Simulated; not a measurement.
# Al3Tm2Si2, PBE: a self-consistent calculation at fixed positions

Program: an electronic-structure code (development build), plane waves with its own PAW datasets. The cell is strained, with displaced atoms. It was generated, and needn't be a real material.

## Input

Lengths are in Å, energies in eV and positions fractional. Keys for the starting density, mixing and convergence are left out.

```yaml
crystal:
  lattice:
    - [0.034465, 3.979359, -0.077718]
    - [5.101351, -1.946484, -0.019855]
    - [1.28724, 0.135173, -6.397323]
  atoms:
    - { symbol: Al, position: [0.056147, 0.999911, 0.992961] }
    - { symbol: Tm, position: [0.625999, 0.232386, 0.681198] }
    - { symbol: Tm, position: [0.364682, 0.786685, 0.301145] }
    - { symbol: Al, position: [0.353156, 0.600161, 0.849242] }
    - { symbol: Al, position: [0.669793, 0.395479, 0.14729] }
    - { symbol: Si, position: [0.084081, 0.166737, 0.373587] }
    - { symbol: Si, position: [0.884386, 0.85316, 0.617806] }
kpoints:
  mp_grid: { grid: [5, 4, 3], shift: [0.0, 0.0, 0.5] }
magnetization:
  spin_polarized: false
scf:
  occupations: { method: fermi_dirac }
  lower_state_search: "off"
hamiltonian:
  pseudopotentials: { kind: paw }
  xc: pbe
basis:
  ecutwfc: 420
```

## Result

- Free energy: -28708.4764 eV per cell, -4101.2109 eV per atom (its zero depends on the PAW datasets)
- Energy extrapolated to zero smearing: -28708.1207 eV per cell
- Valence electrons: 63
- k-points at the start of the run: 31
- Spin: not polarised

Electrons near each atom are the smooth valence density's integral over a sphere (radii in Å: Al 1.40, Tm 1.40, Si 1.40). The spheres may overlap, only waves up to 11 Å⁻¹ are summed, and the values aren't ionic charges.

| Atom | Electrons |
|---|---|
| Al 1 | 2.16 |
| Tm 2 | 21.06 |
| Tm 3 | 21.04 |
| Al 4 | 2.14 |
| Al 5 | 2.12 |
| Si 6 | 3.82 |
| Si 7 | 3.84 |

Long-wave Fourier components of the smooth valence density, as its integral over the cell times exp(-iG·r), in electrons:

| h k l | d, Å | Re | Im |
|---|---|---|---|
| 0 0 1 | 6.378 | -15.0 | -0.84 |
| 0 1 0 | 5.006 | 8.55 | -0.61 |
| 0 1 1 | 4.409 | 26.5 | 0.01 |
| 1 0 0 | 3.707 | -21.3 | -0.70 |
| 1 -1 0 | 3.685 | -25.1 | -2.44 |
| 0 1 -1 | 3.592 | -32.2 | 3.82 |
| 1 0 1 | 3.375 | -16.1 | -1.93 |
| 1 -1 -1 | 3.248 | -7.36 | -1.00 |
| 0 0 2 | 3.189 | -23.3 | -2.60 |
| 1 -1 1 | 3.136 | 24.5 | 3.46 |
| 1 0 -1 | 3.058 | 28.6 | -0.94 |
| 0 1 2 | 2.986 | -23.0 | -1.27 |
| 1 1 0 | 2.568 | 17.7 | -0.63 |
| 1 0 2 | 2.566 | 29.5 | 4.00 |

This state isn't known to be the ground state.
